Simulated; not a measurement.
# ReCl3, r2SCAN: a self-consistent calculation at fixed positions

Program: an electronic-structure code (development build), plane waves with its own PAW datasets. The system is an isolated atom, molecule or cluster in a periodic box.

## Input

Lengths are in Å, energies in eV and positions fractional. Keys for the starting density, mixing and convergence are left out.

```yaml
crystal:
  lattice:
    - [11.796653, 0.0, 0.0]
    - [0.0, 10.411199, 0.0]
    - [0.0, 0.0, 12.03417]
  atoms:
    - { symbol: Re, position: [0.493157163, 0.510479853, 0.464961345], spin: 2 }
    - { symbol: Cl, position: [0.475020599, 0.529787352, 0.651357903] }
    - { symbol: Cl, position: [0.644338254, 0.402990896, 0.388516026] }
    - { symbol: Cl, position: [0.355661746, 0.597009104, 0.348642097] }
kpoints:
  mp_grid: { grid: [1, 1, 1], shift: [0.0, 0.0, 0.0] }
magnetization:
  spin_polarized: true
scf:
  occupations: { method: fermi_dirac }
hamiltonian:
  pseudopotentials: { kind: paw }
  xc: r2scan
basis:
  ecutwfc: 500
```

## Result

- Free energy: -14131.4856 eV per cell, -3532.8714 eV per atom (its zero depends on the PAW datasets)
- Energy extrapolated to zero smearing: -14131.4617 eV per cell
- Valence electrons: 36
- k-points at the start of the run: 1
- Spin: collinear
- Total spin moment of the cell: about 4.0 μB

Electrons near each atom are the smooth valence density's integral over a sphere (radii in Å: Re 1.40, Cl 1.28). The spheres may overlap, only waves up to 11 Å⁻¹ are summed, and the values aren't ionic charges. The spin moments are the program's own, from other spheres that don't overlap.

| Atom | Electrons | Spin moment, μB |
|---|---|---|
| Re 1 | 13.31 | 2.19 |
| Cl 2 | 6.25 | 0.10 |
| Cl 3 | 6.23 | 0.10 |
| Cl 4 | 6.21 | 0.10 |

Long-wave Fourier components of the smooth valence density, as its integral over the cell times exp(-iG·r), in electrons:

| h k l | d, Å | Re | Im |
|---|---|---|---|
| 0 0 1 | 12.034 | -26.8 | -7.46 |
| 1 0 0 | 11.797 | -29.1 | -1.69 |
| 0 1 0 | 10.411 | -31.4 | 2.17 |
| 1 0 1 | 8.424 | 22.0 | 3.81 |
| 1 0 -1 | 8.424 | 22.3 | -3.32 |
| 0 1 1 | 7.874 | 23.5 | 4.55 |
| 0 1 -1 | 7.874 | 23.8 | -6.34 |
| 1 1 0 | 7.806 | 31.8 | -0.48 |
| 1 -1 0 | 7.806 | 19.8 | 3.62 |
| 1 1 1 | 6.549 | -23.4 | -5.63 |
| 1 1 -1 | 6.549 | -24.2 | 7.04 |
| 1 -1 1 | 6.549 | -16.4 | -0.05 |
| 1 -1 -1 | 6.549 | -15.7 | -2.85 |
| 0 0 2 | 6.017 | 8.33 | 11.1 |

This state isn't known to be the ground state.
